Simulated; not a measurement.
# Dy2Fe2Si4, a composed functional: a self-consistent calculation at fixed positions

Program: an electronic-structure code (development build), plane waves with its own PAW datasets. The cell is disordered. It was generated, and needn't be a real material.

## Input

Lengths are in Å, energies in eV and positions fractional. Keys for the starting density, mixing and convergence are left out.

```yaml
crystal:
  lattice:
    - [5.302201, -1.606378, 0.371139]
    - [-0.107699, 4.831411, 1.463173]
    - [0.26156, -3.118304, 4.841458]
  atoms:
    - { symbol: Dy, position: [0.501214, 0.10472, 0.437581] }
    - { symbol: Dy, position: [0.634882, 0.520562, 0.060694] }
    - { symbol: Fe, position: [0.023002, 0.320174, 0.639712] }
    - { symbol: Fe, position: [0.427316, 0.807379, 0.817784] }
    - { symbol: Si, position: [0.107349, 0.502828, 0.158338] }
    - { symbol: Si, position: [0.838417, 0.049481, 0.954844] }
    - { symbol: Si, position: [0.896028, 0.824259, 0.441426] }
    - { symbol: Si, position: [0.154355, 0.061685, 0.147917] }
kpoints:
  mp_grid: { grid: [4, 4, 4], shift: [0.0, 0.0, 0.0] }
magnetization:
  spin_polarized: false
scf:
  occupations: { method: fermi_dirac, width: 0.0162 }
  lower_state_search: "off"
hamiltonian:
  pseudopotentials: { kind: paw }
  xc: { exchange: rpw86, correlation: lyp }
basis:
  ecutwfc: 420
```

## Result

- Free energy: -32920.5803 eV per cell, -4115.0725 eV per atom (its zero depends on the PAW datasets)
- Energy extrapolated to zero smearing: -32920.5622 eV per cell
- Valence electrons: 88
- k-points at the start of the run: 36
- Spin: not polarised

Electrons near each atom are the smooth valence density's integral over a sphere (radii in Å: Dy 1.40, Fe 1.40, Si 1.40). The spheres may overlap, only waves up to 11 Å⁻¹ are summed, and the values aren't ionic charges.

| Atom | Electrons |
|---|---|
| Dy 1 | 17.99 |
| Dy 2 | 18.15 |
| Fe 3 | 15.55 |
| Fe 4 | 15.53 |
| Si 5 | 3.64 |
| Si 6 | 3.69 |
| Si 7 | 3.62 |
| Si 8 | 3.85 |

Long-wave Fourier components of the smooth valence density, as its integral over the cell times exp(-iG·r), in electrons:

| h k l | d, Å | Re | Im |
|---|---|---|---|
| 0 0 1 | 5.436 | 0.16 | 6.55 |
| 1 0 0 | 5.232 | -19.3 | 4.42 |
| 0 1 0 | 4.732 | -0.97 | -6.79 |
| 1 0 1 | 4.200 | 1.08 | 14.4 |
| 0 1 -1 | 4.035 | -13.8 | 19.0 |
| 1 -1 0 | 3.979 | -11.7 | 3.87 |
| 1 -1 1 | 3.885 | -6.81 | -14.2 |
| 1 0 -1 | 3.450 | -15.7 | 1.47 |
| 0 1 1 | 3.235 | -20.4 | 19.9 |
| 1 1 0 | 3.175 | -8.40 | -22.9 |
| 1 -1 -1 | 2.798 | 36.5 | 6.74 |
| 1 1 -1 | 2.777 | 3.59 | -13.4 |
| 0 0 2 | 2.718 | 8.53 | -2.90 |
| 1 1 1 | 2.707 | 35.2 | -16.7 |

This state isn't known to be the ground state.
